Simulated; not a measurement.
# Nb2Te8Cs2, r2SCAN: a self-consistent calculation at fixed positions

Program: an electronic-structure code (development build), plane waves with its own PAW datasets. The cell is a known structure type with other elements put in, at an estimated volume. It was generated, and needn't be a real material.

## Input

Lengths are in Å, energies in eV and positions fractional. Keys for the starting density, mixing and convergence are left out.

```yaml
crystal:
  lattice:
    - [6.741012, 0.0, 0.0]
    - [0.0, 6.741012, 0.0]
    - [0.0, 0.0, 9.235029]
  atoms:
    - { symbol: Nb, position: [0.25, 0.25, 0.5] }
    - { symbol: Nb, position: [0.75, 0.75, 0.5] }
    - { symbol: Te, position: [0.60683, 0.10683, 0.30605] }
    - { symbol: Te, position: [0.39317, 0.60683, 0.30605] }
    - { symbol: Te, position: [0.89317, 0.39317, 0.30605] }
    - { symbol: Te, position: [0.10683, 0.89317, 0.30605] }
    - { symbol: Te, position: [0.60683, 0.39317, 0.69395] }
    - { symbol: Te, position: [0.39317, 0.89317, 0.69395] }
    - { symbol: Te, position: [0.89317, 0.10683, 0.69395] }
    - { symbol: Te, position: [0.10683, 0.60683, 0.69395] }
    - { symbol: Cs, position: [0.25, 0.25, 0.0] }
    - { symbol: Cs, position: [0.75, 0.75, 0.0] }
kpoints:
  mp_grid: { grid: [3, 3, 2], shift: [0.5, 0.5, 0.0] }
magnetization:
  spin_polarized: false
scf:
  occupations: { method: fermi_dirac, width: 0.0839 }
  lower_state_search: "off"
hamiltonian:
  pseudopotentials: { kind: paw }
  xc: r2scan
basis:
  ecutwfc: 500
```

## Result

- Free energy: -76462.4938 eV per cell, -6371.8745 eV per atom (its zero depends on the PAW datasets)
- Energy extrapolated to zero smearing: -76462.4232 eV per cell
- Valence electrons: 172
- k-points at the start of the run: 6
- Spin: not polarised

Electrons near each atom are the smooth valence density's integral over a sphere (radii in Å: Nb 1.40, Te 1.40, Cs 1.40). The spheres may overlap, only waves up to 11 Å⁻¹ are summed, and the values aren't ionic charges.

| Atom | Electrons |
|---|---|
| Nb 1 | 10.90 |
| Nb 2 | 10.90 |
| Te 3 | 14.10 |
| Te 4 | 14.10 |
| Te 5 | 14.10 |
| Te 6 | 14.10 |
| Te 7 | 14.10 |
| Te 8 | 14.10 |
| Te 9 | 14.10 |
| Te 10 | 14.10 |
| Cs 11 | 6.70 |
| Cs 12 | 6.70 |

Long-wave Fourier components of the smooth valence density, as its integral over the cell times exp(-iG·r), in electrons:

| h k l | d, Å | Re | Im |
|---|---|---|---|
| 0 0 1 | 9.235 | -49.7 | 0.00 |
| 1 1 0 | 4.767 | 8.41 | 0.00 |
| 1 -1 0 | 4.767 | -8.41 | 0.00 |
| 0 0 2 | 4.617 | -46.2 | 0.00 |
| 1 1 1 | 4.236 | -4.58 | 0.00 |
| 1 1 -1 | 4.236 | -4.58 | 0.00 |
| 1 -1 1 | 4.236 | 4.58 | 0.00 |
| 1 -1 -1 | 4.236 | 4.58 | 0.00 |
| 0 2 0 | 3.370 | -3.67 | 0.00 |
| 2 0 0 | 3.370 | -3.67 | 0.00 |
| 1 1 2 | 3.317 | -45.7 | 0.00 |
| 1 1 -2 | 3.317 | -45.7 | 0.00 |
| 1 -1 2 | 3.317 | 45.7 | 0.00 |
| 1 -1 -2 | 3.317 | 45.7 | 0.00 |

This state isn't known to be the ground state.
